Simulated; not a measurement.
# InSiTe3, r2SCAN: a self-consistent calculation at fixed positions

Program: an electronic-structure code (development build), plane waves with its own PAW datasets. The cell is strained, with displaced atoms. It was generated, and needn't be a real material.

## Input

Lengths are in Å, energies in eV and positions fractional. Keys for the starting density, mixing and convergence are left out.

```yaml
crystal:
  lattice:
    - [3.361929, 5.976304, -0.065957]
    - [-3.545023, 6.082013, -0.097038]
    - [0.031342, -0.094894, 6.73345]
  atoms:
    - { symbol: In, position: [0.351212, 0.341863, 0.478067] }
    - { symbol: Si, position: [0.037346, 0.024946, 0.330775] }
    - { symbol: Te, position: [0.011062, 0.65465, 0.241329] }
    - { symbol: Te, position: [0.352312, 0.018755, 0.209848] }
    - { symbol: Te, position: [0.680634, 0.329295, 0.214423] }
kpoints:
  mp_grid: { grid: [3, 3, 3], shift: [0.5, 0.5, 0.0] }
magnetization:
  spin_polarized: false
scf:
  occupations: { method: fermi_dirac, width: 0.0392 }
  lower_state_search: "off"
hamiltonian:
  pseudopotentials: { kind: paw }
  xc: r2scan
basis:
  ecutwfc: 500
```

## Result

- Free energy: -27233.4333 eV per cell, -5446.6867 eV per atom (its zero depends on the PAW datasets)
- Energy extrapolated to zero smearing: -27233.4190 eV per cell
- Valence electrons: 65
- k-points at the start of the run: 14
- Spin: not polarised

Electrons near each atom are the smooth valence density's integral over a sphere (radii in Å: In 1.40, Si 1.40, Te 1.40). The spheres may overlap, only waves up to 11 Å⁻¹ are summed, and the values aren't ionic charges.

| Atom | Electrons |
|---|---|
| In 1 | 11.39 |
| Si 2 | 3.33 |
| Te 3 | 14.03 |
| Te 4 | 14.20 |
| Te 5 | 14.13 |

Long-wave Fourier components of the smooth valence density, as the integral over the cell of the density times exp(-iG·r), in electrons:

| h k l | d, Å | Re | Im |
|---|---|---|---|
| 0 0 1 | 6.731 | -5.27 | -45.9 |
| 0 1 0 | 6.071 | -3.96 | -12.0 |
| 1 1 0 | 6.025 | -3.98 | 10.3 |
| 1 0 0 | 5.914 | -4.12 | -8.88 |
| 0 1 -1 | 4.557 | 8.95 | 6.45 |
| 1 1 -1 | 4.552 | 1.07 | -11.7 |
| 0 1 1 | 4.461 | 2.48 | 5.76 |
| 1 0 -1 | 4.456 | 3.56 | 9.01 |
| 1 1 1 | 4.430 | 4.51 | -9.31 |
| 1 0 1 | 4.429 | 1.49 | 6.84 |
| 1 2 0 | 3.519 | -8.77 | -28.0 |
| 1 -1 0 | 3.452 | -8.18 | -26.3 |
| 2 1 0 | 3.427 | -0.94 | 26.3 |
| 0 0 2 | 3.366 | -21.4 | -7.00 |

This state isn't known to be the ground state.
